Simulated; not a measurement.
# Fe2S2, PBE: a self-consistent calculation at fixed positions

Program: an electronic-structure code (development build), plane waves with its own PAW datasets. The cell is strained, with displaced atoms. It was generated, and needn't be a real material.

## Input

Lengths are in Å, energies in eV and positions fractional. Keys for the starting density, mixing and convergence are left out.

```yaml
crystal:
  lattice:
    - [3.463484, 0.00416, -0.005233]
    - [-1.728139, 2.989114, 0.01238]
    - [-0.008753, 0.01886, 5.767825]
  atoms:
    - { symbol: Fe, position: [0.982141, 0.962068, 0.008154] }
    - { symbol: Fe, position: [0.04638, 0.931393, 0.477506] }
    - { symbol: S, position: [0.382235, 0.696936, 0.245979] }
    - { symbol: S, position: [0.71198, 0.327468, 0.743619] }
kpoints:
  mp_grid: { grid: [6, 6, 3], shift: [0.0, 0.5, 0.5] }
magnetization:
  spin_polarized: false
scf:
  occupations: { method: gaussian, width: 0.076 }
  lower_state_search: "off"
hamiltonian:
  pseudopotentials: { kind: paw }
  xc: pbe
basis:
  ecutwfc: 420
```

## Result

- Free energy: -10764.9349 eV per cell, -2691.2337 eV per atom (its zero depends on the PAW datasets)
- Energy extrapolated to zero smearing: -10764.9254 eV per cell
- Valence electrons: 44
- k-points at the start of the run: 54
- Spin: not polarised

Electrons near each atom are the smooth valence density's integral over a sphere (radii in Å: Fe 1.40, S 1.32). The spheres may overlap, only waves up to 11 Å⁻¹ are summed, and the values aren't ionic charges.

| Atom | Electrons |
|---|---|
| Fe 1 | 15.65 |
| Fe 2 | 15.73 |
| S 3 | 5.52 |
| S 4 | 5.34 |

Long-wave Fourier components of the smooth valence density, as the integral over the cell of the density times exp(-iG·r), in electrons:

| h k l | d, Å | Re | Im |
|---|---|---|---|
| 0 0 1 | 5.768 | 0.06 | -2.77 |
| 1 0 0 | 3.001 | 19.8 | -1.21 |
| 1 -1 0 | 2.994 | 16.9 | -8.35 |
| 0 1 0 | 2.991 | 19.4 | 7.67 |
| 0 0 2 | 2.884 | 17.1 | 1.67 |
| 1 -1 -1 | 2.664 | 0.59 | 8.17 |
| 1 0 1 | 2.663 | -3.25 | 3.16 |
| 0 1 1 | 2.662 | 5.26 | -4.01 |
| 1 0 -1 | 2.661 | 4.14 | 5.14 |
| 1 -1 1 | 2.651 | 4.79 | 3.38 |
| 0 1 -1 | 2.648 | -3.64 | 0.44 |
| 1 -1 -2 | 2.083 | 14.5 | -7.88 |
| 0 1 2 | 2.083 | 15.9 | 6.95 |
| 1 0 2 | 2.080 | 18.4 | -0.17 |

This state isn't known to be the ground state. Spin polarisation was switched off, and a magnetic state may lie much lower.
